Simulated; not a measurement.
# B2Y2Au2, r2SCAN: a self-consistent calculation at fixed positions

Program: an electronic-structure code (development build), plane waves with its own PAW datasets. The cell is disordered. It was generated, and needn't be a real material.

## Input

Lengths are in Å, energies in eV and positions fractional. Keys for the starting density, mixing and convergence are left out.

```yaml
crystal:
  lattice:
    - [3.838253, 0.113334, 0.378329]
    - [-0.582975, 4.552798, 0.135491]
    - [-0.282645, -0.220941, 5.838462]
  atoms:
    - { symbol: B, position: [0.756084, 0.525907, 0.52868] }
    - { symbol: B, position: [0.825562, 0.177722, 0.3774] }
    - { symbol: "Y", position: [0.435714, 0.753959, 0.249569] }
    - { symbol: "Y", position: [0.224517, 0.728507, 0.758156] }
    - { symbol: Au, position: [0.768201, 0.171334, 0.76467] }
    - { symbol: Au, position: [0.247991, 0.234615, 0.028564] }
kpoints:
  mp_grid: { grid: [5, 4, 3], shift: [0.0, 0.0, 0.5] }
magnetization:
  spin_polarized: false
scf:
  occupations: { method: fermi_dirac }
  lower_state_search: "off"
hamiltonian:
  pseudopotentials: { kind: paw }
  xc: r2scan
basis:
  ecutwfc: 500
```

## Result

- Free energy: -34356.6913 eV per cell, -5726.1152 eV per atom (its zero depends on the PAW datasets)
- Energy extrapolated to zero smearing: -34356.6411 eV per cell
- Valence electrons: 66
- k-points at the start of the run: 31
- Spin: not polarised

Electrons near each atom are the smooth valence density's integral over a sphere (radii in Å: B 1.15, Y 1.40, Au 1.40). The spheres may overlap, only waves up to 11 Å⁻¹ are summed, and the values aren't ionic charges.

| Atom | Electrons |
|---|---|
| B 1 | 2.92 |
| B 2 | 2.56 |
| Y 3 | 9.12 |
| Y 4 | 9.19 |
| Au 5 | 18.37 |
| Au 6 | 18.30 |

Long-wave Fourier components of the smooth valence density, as its integral over the cell times exp(-iG·r), in electrons:

| h k l | d, Å | Re | Im |
|---|---|---|---|
| 0 0 1 | 5.843 | 14.1 | 12.3 |
| 0 1 0 | 4.572 | 6.62 | -15.0 |
| 1 0 0 | 3.837 | -2.48 | -5.70 |
| 0 1 1 | 3.605 | 11.4 | -8.94 |
| 0 1 -1 | 3.596 | -5.12 | -17.4 |
| 1 0 1 | 3.281 | -10.8 | -6.98 |
| 1 0 -1 | 3.138 | 10.0 | -20.5 |
| 1 -1 0 | 3.086 | -6.04 | 10.4 |
| 0 0 2 | 2.921 | -9.42 | -0.57 |
| 1 1 0 | 2.811 | 6.58 | -1.34 |
| 1 -1 1 | 2.772 | 8.78 | -12.8 |
| 1 -1 -1 | 2.687 | 10.5 | 12.8 |
| 1 1 1 | 2.571 | -18.0 | 13.1 |
| 1 1 -1 | 2.497 | -0.22 | -12.1 |

This state isn't known to be the ground state.
